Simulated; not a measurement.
# TiOs, a composed functional: a self-consistent calculation at fixed positions

Program: an electronic-structure code (development build), plane waves with its own PAW datasets. The cell is strained, with displaced atoms. It was generated, and needn't be a real material.

## Input

Lengths are in Å, energies in eV and positions fractional. Keys for the starting density, mixing and convergence are left out.

```yaml
crystal:
  lattice:
    - [3.000885, 0.057019, -0.005498]
    - [0.057019, 2.924102, -0.030775]
    - [-0.005498, -0.030775, 2.983015]
  atoms:
    - { symbol: Ti, position: [0.48042, 0.518944, 0.531526] }
    - { symbol: Os, position: [0.984327, 0.972148, 0.015063] }
kpoints:
  mp_grid: { grid: [6, 6, 6], shift: [0.0, 0.0, 0.5] }
magnetization:
  spin_polarized: false
scf:
  occupations: { method: fermi_dirac, width: 0.0448 }
  lower_state_search: "off"
hamiltonian:
  pseudopotentials: { kind: paw }
  xc: { exchange: r2scan, correlation: pbe }
basis:
  ecutwfc: 500
```

## Result

- Free energy: -13900.8520 eV per cell, -6950.4260 eV per atom (its zero depends on the PAW datasets)
- Energy extrapolated to zero smearing: -13900.8511 eV per cell
- Valence electrons: 28
- k-points at the start of the run: 108
- Spin: not polarised

Electrons near each atom are the smooth valence density's integral over a sphere (radii in Å: Ti 1.40, Os 1.40). The spheres may overlap, only waves up to 11 Å⁻¹ are summed, and the values aren't ionic charges.

| Atom | Electrons |
|---|---|
| Ti 1 | 11.77 |
| Os 2 | 15.34 |

Long-wave Fourier components of the smooth valence density, as its integral over the cell times exp(-iG·r), in electrons:

| h k l | d, Å | Re | Im |
|---|---|---|---|
| 1 0 0 | 2.999 | 1.84 | 0.00 |
| 0 0 1 | 2.982 | 1.89 | 0.59 |
| 0 1 0 | 2.922 | 1.63 | 2.43 |
| 1 1 0 | 2.134 | 10.7 | 1.57 |
| 1 0 -1 | 2.118 | 10.4 | 2.70 |
| 1 0 1 | 2.112 | 10.7 | -0.36 |
| 0 1 -1 | 2.109 | 10.5 | 1.90 |
| 0 1 1 | 2.066 | 10.1 | -1.11 |
| 1 -1 0 | 2.054 | 10.1 | 0.77 |
| 1 1 -1 | 1.750 | -0.29 | 0.58 |
| 1 1 1 | 1.722 | -0.15 | 1.38 |
| 1 -1 1 | 1.702 | -0.24 | -0.77 |
| 1 -1 -1 | 1.682 | 0.13 | -1.49 |
| 2 0 0 | 1.500 | 5.32 | 1.21 |

This state isn't known to be the ground state.
